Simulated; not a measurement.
# Se4Pr2Rb2, PBE: a self-consistent calculation at fixed positions

Program: an electronic-structure code (development build), plane waves with its own PAW datasets. The cell is a crystal's, with a point defect. It was generated, and needn't be a real material.

## Input

Lengths are in Å, energies in eV and positions fractional. Keys for the starting density, mixing and convergence are left out.

```yaml
crystal:
  lattice:
    - [6.437941, 3.726358, 0.003822]
    - [-2.138053, 3.712628, 0.003012]
    - [2.146714, 1.248843, 7.76821]
  atoms:
    - { symbol: Se, position: [0.244404, 0.499361, 0.719595] }
    - { symbol: Se, position: [0.772401, 0.980291, 0.691787] }
    - { symbol: Se, position: [0.228077, 0.990024, 0.289037] }
    - { symbol: Pr, position: [0.733413, 0.479543, 0.293987] }
    - { symbol: Pr, position: [0.011618, 0.493315, 0.501849] }
    - { symbol: Se, position: [0.511028, 0.00364, 0.504024] }
    - { symbol: Rb, position: [0.984582, 0.995066, 0.008121] }
    - { symbol: Rb, position: [0.494854, 0.483644, 0.992835] }
kpoints:
  mp_grid: { grid: [3, 4, 3], shift: [0.0, 0.0, 0.0] }
magnetization:
  spin_polarized: false
scf:
  occupations: { method: fermi_dirac }
  lower_state_search: "off"
hamiltonian:
  pseudopotentials: { kind: paw }
  xc: pbe
basis:
  ecutwfc: 420
```

## Result

- Free energy: -42284.1372 eV per cell, -5285.5171 eV per atom (its zero depends on the PAW datasets)
- Energy extrapolated to zero smearing: -42283.6640 eV per cell
- Valence electrons: 108
- k-points at the start of the run: 19
- Spin: not polarised

Electrons near each atom are the smooth valence density's integral over a sphere (radii in Å: Se 1.40, Pr 1.40, Rb 1.40). The spheres may overlap, only waves up to 11 Å⁻¹ are summed, and the values aren't ionic charges.

| Atom | Electrons |
|---|---|
| Se 1 | 14.95 |
| Se 2 | 14.99 |
| Se 3 | 14.99 |
| Pr 4 | 10.56 |
| Pr 5 | 10.48 |
| Se 6 | 14.88 |
| Rb 7 | 7.50 |
| Rb 8 | 7.46 |

Long-wave Fourier components of the smooth valence density, as the integral over the cell of the density times exp(-iG·r), in electrons:

| h k l | d, Å | Re | Im |
|---|---|---|---|
| 0 0 1 | 7.767 | -25.7 | 4.07 |
| 1 0 0 | 7.084 | -0.39 | -3.48 |
| 1 0 1 | 6.272 | -0.13 | -0.99 |
| 1 0 -1 | 4.584 | 7.43 | -1.88 |
| 0 1 0 | 4.284 | 9.72 | 0.27 |
| 1 0 2 | 3.951 | -2.16 | 6.18 |
| 0 0 2 | 3.884 | -7.97 | -3.81 |
| 0 1 1 | 3.754 | -9.54 | -6.39 |
| 0 1 -1 | 3.749 | -6.56 | 5.88 |
| 2 0 1 | 3.673 | -4.46 | -0.21 |
| 1 1 0 | 3.669 | -5.26 | 8.31 |
| 1 -1 0 | 3.663 | -5.45 | 6.11 |
| 1 1 1 | 3.542 | -13.3 | -6.34 |
| 2 0 0 | 3.542 | -13.4 | -3.68 |

This state isn't known to be the ground state. Spin polarisation was switched off, and a magnetic state may lie much lower.
